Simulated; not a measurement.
# SBeO4F, PBE: a self-consistent calculation at fixed positions

Program: an electronic-structure code (development build), plane waves with its own PAW datasets. The cell is a crystal's, with a point defect. It was generated, and needn't be a real material.

## Input

Lengths are in Å, energies in eV and positions fractional. Keys for the starting density, mixing and convergence are left out.

```yaml
crystal:
  lattice:
    - [-0.072265, 4.750481, 0.022066]
    - [4.762712, -0.072265, 0.075267]
    - [2.287391, 2.322153, -3.380992]
  atoms:
    - { symbol: S, position: [0.985787, 0.018573, 0.035771] }
    - { symbol: Be, position: [0.776856, 0.230746, 0.472268] }
    - { symbol: O, position: [0.316169, 0.956346, 0.777854] }
    - { symbol: O, position: [0.982702, 0.052714, 0.302196] }
    - { symbol: O, position: [0.950315, 0.220383, 0.73633] }
    - { symbol: O, position: [0.713137, 0.576783, 0.299719] }
    - { symbol: F, position: [0.408048, 0.568199, 0.06376] }
kpoints:
  mp_grid: { grid: [5, 5, 5], shift: [0.5, 0.5, 0.0] }
magnetization:
  spin_polarized: false
scf:
  occupations: { method: fermi_dirac, width: 0.067 }
  lower_state_search: "off"
hamiltonian:
  pseudopotentials: { kind: paw }
  xc: pbe
basis:
  ecutwfc: 420
```

## Result

- Free energy: -4065.6225 eV per cell, -580.8032 eV per atom (its zero depends on the PAW datasets)
- Energy extrapolated to zero smearing: -4065.5829 eV per cell
- Valence electrons: 39
- k-points at the start of the run: 63
- Spin: not polarised

Electrons near each atom are the smooth valence density's integral over a sphere (radii in Å: S 1.32, Be 1.31, O 0.95, F 0.96). The spheres may overlap, only waves up to 11 Å⁻¹ are summed, and the values aren't ionic charges.

| Atom | Electrons |
|---|---|
| S 1 | 9.84 |
| Be 2 | 4.08 |
| O 3 | 5.74 |
| O 4 | 6.22 |
| O 5 | 6.06 |
| O 6 | 5.64 |
| F 7 | 6.54 |

Long-wave Fourier components of the smooth valence density, as its integral over the cell times exp(-iG·r), in electrons:

| h k l | d, Å | Re | Im |
|---|---|---|---|
| 0 1 0 | 3.971 | 3.66 | -1.43 |
| 1 0 0 | 3.923 | 4.77 | 0.17 |
| 1 0 1 | 3.885 | 3.37 | -5.70 |
| 0 1 1 | 3.851 | 3.56 | 10.1 |
| 0 0 1 | 3.428 | 4.81 | -2.58 |
| 1 -1 0 | 3.414 | 9.08 | 5.00 |
| 1 1 1 | 3.311 | 9.37 | -2.41 |
| 1 -1 1 | 2.439 | 1.42 | -6.18 |
| 1 1 0 | 2.418 | 10.4 | -10.9 |
| 1 -1 -1 | 2.400 | 2.00 | 12.9 |
| 0 2 1 | 2.380 | -3.46 | -7.96 |
| 2 0 1 | 2.374 | -1.31 | 3.88 |
| 1 1 2 | 2.347 | 4.85 | 7.95 |
| 0 1 -1 | 2.087 | -5.48 | -2.82 |

This state isn't known to be the ground state.
